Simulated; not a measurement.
# O6CoReSr2, PBE: a self-consistent calculation at fixed positions

Program: an electronic-structure code (development build), plane waves with its own PAW datasets. The cell matches entry 4031263 of the Crystallography Open Database, at 0.991 times its volume per atom.

## Input

Lengths are in Å, energies in eV and positions fractional. Keys for the starting density, mixing and convergence are left out.

```yaml
crystal:
  lattice:
    - [0.0, 5.546864, 0.0]
    - [5.546864, 0.0, 0.0]
    - [2.773432, 2.773432, -3.964197]
  atoms:
    - { symbol: O, position: [0.2282, 0.2897, 0.0] }
    - { symbol: O, position: [0.2897, 0.7718, 0.0] }
    - { symbol: O, position: [0.7718, 0.7103, 0.0] }
    - { symbol: O, position: [0.7103, 0.2282, 0.0] }
    - { symbol: Co, position: [0.0, 0.0, 0.0] }
    - { symbol: Re, position: [0.5, 0.5, 0.0] }
    - { symbol: Sr, position: [0.75, 0.25, 0.5] }
    - { symbol: Sr, position: [0.25, 0.75, 0.5] }
    - { symbol: O, position: [0.2575, 0.2575, 0.485] }
    - { symbol: O, position: [0.7425, 0.7425, 0.515] }
kpoints:
  mp_grid: { grid: [4, 4, 5], shift: [0.5, 0.5, 0.0] }
magnetization:
  spin_polarized: false
scf:
  occupations: { method: fermi_dirac }
  lower_state_search: "off"
hamiltonian:
  pseudopotentials: { kind: paw }
  xc: pbe
basis:
  ecutwfc: 420
```

## Result

- Free energy: -26492.4123 eV per cell, -2649.2412 eV per atom (its zero depends on the PAW datasets)
- Energy extrapolated to zero smearing: -26492.2952 eV per cell
- Valence electrons: 88
- k-points at the start of the run: 40
- Spin: not polarised

Electrons near each atom are the smooth valence density's integral over a sphere (radii in Å: O 0.95, Co 1.39, Re 1.40, Sr 1.40). The spheres may overlap, only waves up to 11 Å⁻¹ are summed, and the values aren't ionic charges.

| Atom | Electrons |
|---|---|
| O 1 | 5.74 |
| O 2 | 5.74 |
| O 3 | 5.74 |
| O 4 | 5.74 |
| Co 5 | 16.87 |
| Re 6 | 14.81 |
| Sr 7 | 8.04 |
| Sr 8 | 8.04 |
| O 9 | 5.73 |
| O 10 | 5.73 |

Long-wave Fourier components of the smooth valence density, as its integral over the cell times exp(-iG·r), in electrons:

| h k l | d, Å | Re | Im |
|---|---|---|---|
| 0 1 0 | 4.545 | 1.92 | 0.00 |
| 0 1 1 | 4.545 | 1.92 | 0.00 |
| 1 0 0 | 4.545 | 1.92 | 0.00 |
| 1 0 1 | 4.545 | 1.92 | 0.00 |
| 0 0 1 | 3.964 | 22.3 | 0.00 |
| 1 1 1 | 3.922 | 21.4 | 0.00 |
| 1 -1 0 | 3.922 | 21.4 | 0.00 |
| 1 1 0 | 2.788 | 18.8 | 0.00 |
| 1 1 2 | 2.788 | 18.8 | 0.00 |
| 1 -1 1 | 2.788 | 18.8 | 0.00 |
| 1 -1 -1 | 2.788 | 18.8 | 0.00 |
| 0 2 1 | 2.773 | 20.6 | 0.00 |
| 2 0 1 | 2.773 | 20.6 | 0.00 |
| 0 1 2 | 2.386 | 5.14 | 0.00 |

This state isn't known to be the ground state.
